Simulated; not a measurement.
# Se6W10, a composed functional: a self-consistent calculation at fixed positions

Program: an electronic-structure code (development build), plane waves with its own PAW datasets. The cell is a known structure type with other elements put in, then strained and with its atoms displaced. It was generated, and needn't be a real material.

## Input

Lengths are in Å, energies in eV and positions fractional. Keys for the starting density, mixing and convergence are left out.

```yaml
crystal:
  lattice:
    - [4.272643, 7.006167, -0.060568]
    - [-3.973584, 6.833505, -0.034375]
    - [-0.018151, -0.037986, 5.927967]
  atoms:
    - { symbol: Se, position: [0.597271, 0.398397, 0.249084] }
    - { symbol: Se, position: [0.608015, 0.996211, 0.760827] }
    - { symbol: Se, position: [0.004075, 0.594137, 0.262272] }
    - { symbol: Se, position: [0.402326, 0.590252, 0.747449] }
    - { symbol: Se, position: [0.399302, 0.005154, 0.252654] }
    - { symbol: Se, position: [0.000947, 0.396163, 0.756637] }
    - { symbol: W, position: [0.329507, 0.336919, 0.007597] }
    - { symbol: W, position: [0.674185, 0.672369, 0.502693] }
    - { symbol: W, position: [0.667051, 0.662681, 0.00478] }
    - { symbol: W, position: [0.338092, 0.326161, 0.492384] }
    - { symbol: W, position: [0.22845, 0.780692, 0.245411] }
    - { symbol: W, position: [0.235878, 0.004521, 0.750243] }
    - { symbol: W, position: [0.004819, 0.228933, 0.264494] }
    - { symbol: W, position: [0.775311, 0.22219, 0.755816] }
    - { symbol: W, position: [0.771353, 0.993556, 0.257233] }
    - { symbol: W, position: [0.983391, 0.772684, 0.74809] }
kpoints:
  mp_grid: { grid: [3, 3, 3], shift: [0.0, 0.5, 0.0] }
magnetization:
  spin_polarized: false
scf:
  occupations: { method: fermi_dirac, width: 0.0161 }
  lower_state_search: "off"
hamiltonian:
  pseudopotentials: { kind: paw }
  xc: { exchange: r2scan, correlation: pbesol }
total_charge: 1
basis:
  ecutwfc: 500
```

## Result

- Free energy: -136986.3018 eV per cell, -8561.6439 eV per atom (its zero depends on the PAW datasets)
- Energy extrapolated to zero smearing: -136986.2916 eV per cell
- Valence electrons: 235
- k-points at the start of the run: 14
- Spin: not polarised

Electrons near each atom are the smooth valence density's integral over a sphere (radii in Å: Se 1.40, W 1.40). The spheres may overlap, only waves up to 11 Å⁻¹ are summed, and the values aren't ionic charges.

| Atom | Electrons |
|---|---|
| Se 1 | 15.05 |
| Se 2 | 15.10 |
| Se 3 | 15.05 |
| Se 4 | 15.01 |
| Se 5 | 15.09 |
| Se 6 | 15.04 |
| W 7 | 12.04 |
| W 8 | 12.01 |
| W 9 | 12.01 |
| W 10 | 12.05 |
| W 11 | 11.83 |
| W 12 | 11.82 |
| W 13 | 11.84 |
| W 14 | 11.84 |
| W 15 | 11.84 |
| W 16 | 11.85 |

Long-wave Fourier components of the smooth valence density, as its integral over the cell times exp(-iG·r), in electrons:

| h k l | d, Å | Re | Im |
|---|---|---|---|
| 1 0 0 | 7.215 | -11.1 | 1.19 |
| 0 1 0 | 6.950 | -10.4 | -1.68 |
| 1 1 0 | 6.915 | -15.2 | 1.20 |
| 0 0 1 | 5.928 | -0.88 | -1.23 |
| 1 0 -1 | 4.607 | 1.38 | -0.83 |
| 1 0 1 | 4.554 | -5.03 | 0.77 |
| 1 1 -1 | 4.530 | 1.48 | -0.67 |
| 0 1 -1 | 4.514 | 0.09 | -0.68 |
| 0 1 1 | 4.506 | -0.97 | 0.12 |
| 1 1 1 | 4.471 | 1.15 | -0.22 |
| 1 -1 0 | 4.120 | -4.21 | 0.52 |
| 2 1 0 | 4.098 | -11.9 | -1.41 |
| 1 2 0 | 3.952 | -9.27 | -1.45 |
| 2 0 0 | 3.607 | 3.93 | 2.00 |

This state isn't known to be the ground state.
